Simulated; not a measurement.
# Pb2Ti2O6, PBE +U: a self-consistent calculation at fixed positions

Program: an electronic-structure code (development build), plane waves with its own PAW datasets. The cell matches entry 2107533 of the Crystallography Open Database, at 1.014 times its volume per atom.

## Input

Lengths are in Å, energies in eV and positions fractional. Keys for the starting density, mixing and convergence are left out.

```yaml
crystal:
  lattice:
    - [3.98849385, 0.0, 3.98849385]
    - [0.0, 3.98849385, 0.0]
    - [3.98849385, 0.0, -3.98849385]
  atoms:
    - { symbol: Pb, position: [0.0, 0.0, 0.0] }
    - { symbol: Pb, position: [0.5, 0.0, 0.5] }
    - { symbol: Ti, position: [0.0, 0.5, 0.5] }
    - { symbol: Ti, position: [0.5, 0.5, 0.0] }
    - { symbol: O, position: [0.25, 0.5, 0.75] }
    - { symbol: O, position: [0.75, 0.5, 0.25] }
    - { symbol: O, position: [0.0, 0.0, 0.5] }
    - { symbol: O, position: [0.5, 0.0, 0.0] }
    - { symbol: O, position: [0.25, 0.5, 0.25] }
    - { symbol: O, position: [0.75, 0.5, 0.75] }
kpoints:
  mp_grid: { grid: [3, 5, 3], shift: [0.5, 0.5, 0.5] }
magnetization:
  spin_polarized: true
scf:
  occupations: { method: fermi_dirac, width: 0.0443 }
hamiltonian:
  pseudopotentials: { kind: paw }
  xc: pbe
  hubbard:
    projectors: all-electron-ortho-atomic
    sites: [{ species: Ti, l: d, u_eff: 4.38 }]
basis:
  ecutwfc: 420
```

## Result

- Free energy: -32217.3086 eV per cell, -3221.7309 eV per atom (its zero depends on the PAW datasets)
- Energy extrapolated to zero smearing: -32217.3086 eV per cell
- Valence electrons: 88
- k-points at the start of the run: 9
- Spin: collinear, with every site's spin moment under 0.01 μB

Electrons near each atom are the smooth valence density's integral over a sphere (radii in Å: Pb 1.40, Ti 1.40, O 0.95). The spheres may overlap, only waves up to 11 Å⁻¹ are summed, and the values aren't ionic charges.

| Atom | Electrons |
|---|---|
| Pb 1 | 11.77 |
| Pb 2 | 11.77 |
| Ti 3 | 11.59 |
| Ti 4 | 11.59 |
| O 5 | 5.70 |
| O 6 | 5.70 |
| O 7 | 5.70 |
| O 8 | 5.70 |
| O 9 | 5.70 |
| O 10 | 5.70 |

Long-wave Fourier components of the smooth valence density, as its integral over the cell times exp(-iG·r), in electrons:

| h k l | d, Å | Re | Im |
|---|---|---|---|
| 0 1 0 | 3.989 | -8.57 | 0.00 |
| 1 0 1 | 3.989 | -8.57 | 0.00 |
| 1 0 -1 | 3.989 | -8.57 | 0.00 |
| 0 0 2 | 2.820 | 18.7 | 0.00 |
| 1 1 1 | 2.820 | 18.7 | 0.00 |
| 1 1 -1 | 2.820 | 18.7 | 0.00 |
| 1 -1 1 | 2.820 | 18.7 | 0.00 |
| 1 -1 -1 | 2.820 | 18.7 | 0.00 |
| 2 0 0 | 2.820 | 18.7 | 0.00 |
| 0 1 2 | 2.303 | 21.4 | 0.00 |
| 0 1 -2 | 2.303 | 21.4 | 0.00 |
| 2 1 0 | 2.303 | 21.4 | 0.00 |
| 2 -1 0 | 2.303 | 21.4 | 0.00 |
| 0 2 0 | 1.994 | 36.1 | 0.00 |

This state isn't known to be the ground state.
